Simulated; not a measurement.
# LaI, r2SCAN: a self-consistent calculation at fixed positions

Program: an electronic-structure code (development build), plane waves with its own PAW datasets. The cell is a known structure type with other elements put in, at an estimated volume. It was generated, and needn't be a real material.

## Input

Lengths are in Å, energies in eV and positions fractional. Keys for the starting density, mixing and convergence are left out.

```yaml
crystal:
  lattice:
    - [3.893654, 0.0, 0.0]
    - [0.0, 3.893654, 0.0]
    - [0.0, 0.0, 4.832557]
  atoms:
    - { symbol: La, position: [0.0, 0.0, 0.0] }
    - { symbol: I, position: [0.5, 0.5, 0.5] }
kpoints:
  mp_grid: { grid: [5, 5, 4], shift: [0.0, 0.0, 0.0] }
magnetization:
  spin_polarized: false
scf:
  occupations: { method: methfessel_paxton, width: 0.1394 }
  lower_state_search: "off"
hamiltonian:
  pseudopotentials: { kind: paw }
  xc: r2scan
basis:
  ecutwfc: 500
```

## Result

- Free energy: -13794.4953 eV per cell, -6897.2477 eV per atom (its zero depends on the PAW datasets)
- Energy extrapolated to zero smearing: -13794.4908 eV per cell
- Valence electrons: 28
- k-points at the start of the run: 18
- Spin: not polarised

Electrons near each atom are the smooth valence density's integral over a sphere (radii in Å: La 1.40, I 1.40). The spheres may overlap, only waves up to 11 Å⁻¹ are summed, and the values aren't ionic charges.

| Atom | Electrons |
|---|---|
| La 1 | 8.18 |
| I 2 | 15.11 |

Long-wave Fourier components of the smooth valence density, as its integral over the cell times exp(-iG·r), in electrons:

| h k l | d, Å | Re | Im |
|---|---|---|---|
| 0 0 1 | 4.833 | -6.44 | 0.00 |
| 0 1 0 | 3.894 | -6.56 | 0.00 |
| 1 0 0 | 3.894 | -6.56 | 0.00 |
| 0 1 1 | 3.032 | 14.2 | 0.00 |
| 0 1 -1 | 3.032 | 14.2 | 0.00 |
| 1 0 1 | 3.032 | 14.2 | 0.00 |
| 1 0 -1 | 3.032 | 14.2 | 0.00 |
| 1 1 0 | 2.753 | 12.5 | 0.00 |
| 1 -1 0 | 2.753 | 12.5 | 0.00 |
| 0 0 2 | 2.416 | 11.0 | 0.00 |
| 1 1 1 | 2.392 | -5.67 | 0.00 |
| 1 1 -1 | 2.392 | -5.67 | 0.00 |
| 1 -1 1 | 2.392 | -5.67 | 0.00 |
| 1 -1 -1 | 2.392 | -5.67 | 0.00 |

This state isn't known to be the ground state.
